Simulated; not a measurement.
# Mn2F4, r2SCAN with spin-orbit coupling: a self-consistent calculation at fixed positions

Program: an electronic-structure code (development build), plane waves with its own PAW datasets. The cell matches entry 9007535 of the Crystallography Open Database, at 0.970 times its volume per atom.

## Input

Lengths are in Å, energies in eV and positions fractional. Keys for the starting density, mixing and convergence are left out.

```yaml
crystal:
  lattice:
    - [4.824754, 0.0, 0.0]
    - [0.0, 4.824754, 0.0]
    - [0.0, 0.0, 3.277384]
  atoms:
    - { symbol: Mn, position: [0.0, 0.0, 0.0], spin: 4.5, spin_axis: [0.0, 0.0, 1.0] }
    - { symbol: Mn, position: [0.5, 0.5, 0.5], spin: -4.5, spin_axis: [0.0, 0.0, 1.0] }
    - { symbol: F, position: [0.3053, 0.3053, 0.0] }
    - { symbol: F, position: [0.1947, 0.8053, 0.5] }
    - { symbol: F, position: [0.6947, 0.6947, 0.0] }
    - { symbol: F, position: [0.8053, 0.1947, 0.5] }
kpoints:
  mp_grid: { grid: [4, 4, 6], shift: [0.0, 0.0, 0.5] }
magnetization:
  noncollinear: true
  spin_orbit: true
scf:
  occupations: { method: fermi_dirac, width: 0.062 }
hamiltonian:
  pseudopotentials: { kind: paw_fr }
  xc: r2scan
basis:
  ecutwfc: 500
```

## Result

- Free energy: -11050.3537 eV per cell, -1841.7256 eV per atom (its zero depends on the PAW datasets)
- Energy extrapolated to zero smearing: -11050.3537 eV per cell
- Valence electrons: 58
- k-points at the start of the run: 18
- Spin: spinor wavefunctions
- Total spin moment of the cell: about (0.0, 0.0, 0.0) μB

Electrons near each atom are the smooth valence density's integral over a sphere (radii in Å: Mn 1.40, F 0.96). The spheres may overlap, only waves up to 11 Å⁻¹ are summed, and the values aren't ionic charges. The spin moments are the program's own, under a smooth weight round each atom that overlaps its neighbours', so an atom can show some of a neighbour's spin and they needn't add up to the total.

| Atom | Electrons | Spin moment (x, y, z), μB |
|---|---|---|
| Mn 1 | 14.16 | 0.00, 0.00, 4.32 |
| Mn 2 | 14.16 | 0.00, 0.00, -4.32 |
| F 3 | 6.77 | 0.00, 0.00, -0.13 |
| F 4 | 6.77 | 0.00, 0.00, 0.13 |
| F 5 | 6.77 | 0.00, 0.00, -0.13 |
| F 6 | 6.77 | 0.00, 0.00, 0.13 |

Long-wave Fourier components of the smooth valence density, as its integral over the cell times exp(-iG·r), in electrons:

| h k l | d, Å | Re | Im |
|---|---|---|---|
| 1 1 0 | 3.412 | 24.7 | 0.00 |
| 1 -1 0 | 3.412 | 24.7 | 0.00 |
| 0 1 1 | 2.711 | 12.4 | 0.00 |
| 0 1 -1 | 2.711 | 12.4 | 0.00 |
| 1 0 1 | 2.711 | 12.4 | 0.00 |
| 1 0 -1 | 2.711 | 12.4 | 0.00 |
| 0 2 0 | 2.412 | 3.35 | 0.00 |
| 2 0 0 | 2.412 | 3.35 | 0.00 |
| 1 1 1 | 2.364 | -16.7 | 0.00 |
| 1 1 -1 | 2.364 | -16.7 | 0.00 |
| 1 -1 1 | 2.364 | 16.7 | 0.00 |
| 1 -1 -1 | 2.364 | 16.7 | 0.00 |
| 1 2 0 | 2.158 | 10.5 | 0.00 |
| 1 -2 0 | 2.158 | -10.5 | 0.00 |

This state isn't known to be the ground state.
